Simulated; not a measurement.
# Bi2In2, HSE06: a self-consistent calculation at fixed positions

Program: an electronic-structure code (development build), plane waves with its own PAW datasets. The cell is strained, with displaced atoms. It was generated, and needn't be a real material.

## Input

Lengths are in Å, energies in eV and positions fractional. Keys for the starting density, mixing and convergence are left out.

```yaml
crystal:
  lattice:
    - [4.9872, 0.002535, 0.005949]
    - [0.002535, 5.103817, -0.013254]
    - [0.00567, -0.012634, 4.816833]
  atoms:
    - { symbol: Bi, position: [0.958017, 0.450621, 0.456894] }
    - { symbol: Bi, position: [0.495421, 0.996416, 0.562038] }
    - { symbol: In, position: [0.966091, 0.979276, 0.941069] }
    - { symbol: In, position: [0.431853, 0.493098, 0.033627] }
kpoints:
  mp_grid: { grid: [3, 2, 3], shift: [0, 0, 0] }
magnetization:
  spin_polarized: false
scf:
  occupations: { method: fermi_dirac }
hamiltonian:
  pseudopotentials: { kind: paw }
  xc: hse06
basis:
  ecutwfc: 420
```

## Result

The hybrid ran on the mesh above. Its free energy and density were then corrected to a 4×4×4 mesh, by adding the change that a PBE run showed between the two meshes.

- Free energy: -36003.7845 eV per cell, -9000.9461 eV per atom (its zero depends on the PAW datasets)
- Valence electrons: 56
- k-points at the start of the run: 10
- Spin: not polarised

Electrons near each atom are the smooth valence density's integral over a sphere (radii in Å: Bi 1.40, In 1.40). The spheres may overlap, only waves up to 11 Å⁻¹ are summed, and the values aren't ionic charges.

| Atom | Electrons |
|---|---|
| Bi 1 | 12.75 |
| Bi 2 | 12.76 |
| In 3 | 11.34 |
| In 4 | 11.31 |

Long-wave Fourier components of the smooth valence density, as its integral over the cell times exp(-iG·r), in electrons:

| h k l | d, Å | Re | Im |
|---|---|---|---|
| 0 1 0 | 5.104 | 0.48 | -2.40 |
| 1 0 0 | 4.987 | 0.31 | 0.57 |
| 0 0 1 | 4.817 | -1.95 | 2.82 |
| 1 1 0 | 3.569 | -1.28 | 1.29 |
| 1 -1 0 | 3.565 | -1.99 | 4.31 |
| 0 1 -1 | 3.512 | 0.79 | -7.47 |
| 0 1 1 | 3.494 | -1.81 | 13.8 |
| 1 0 1 | 3.469 | -0.52 | -5.04 |
| 1 0 -1 | 3.461 | 0.79 | -2.57 |
| 1 -1 1 | 2.873 | 27.8 | 3.27 |
| 1 1 -1 | 2.870 | 26.8 | 9.80 |
| 1 1 1 | 2.865 | 24.4 | 9.67 |
| 1 -1 -1 | 2.858 | 26.8 | 2.55 |
| 0 2 0 | 2.552 | 24.4 | 6.28 |

This state isn't known to be the ground state.
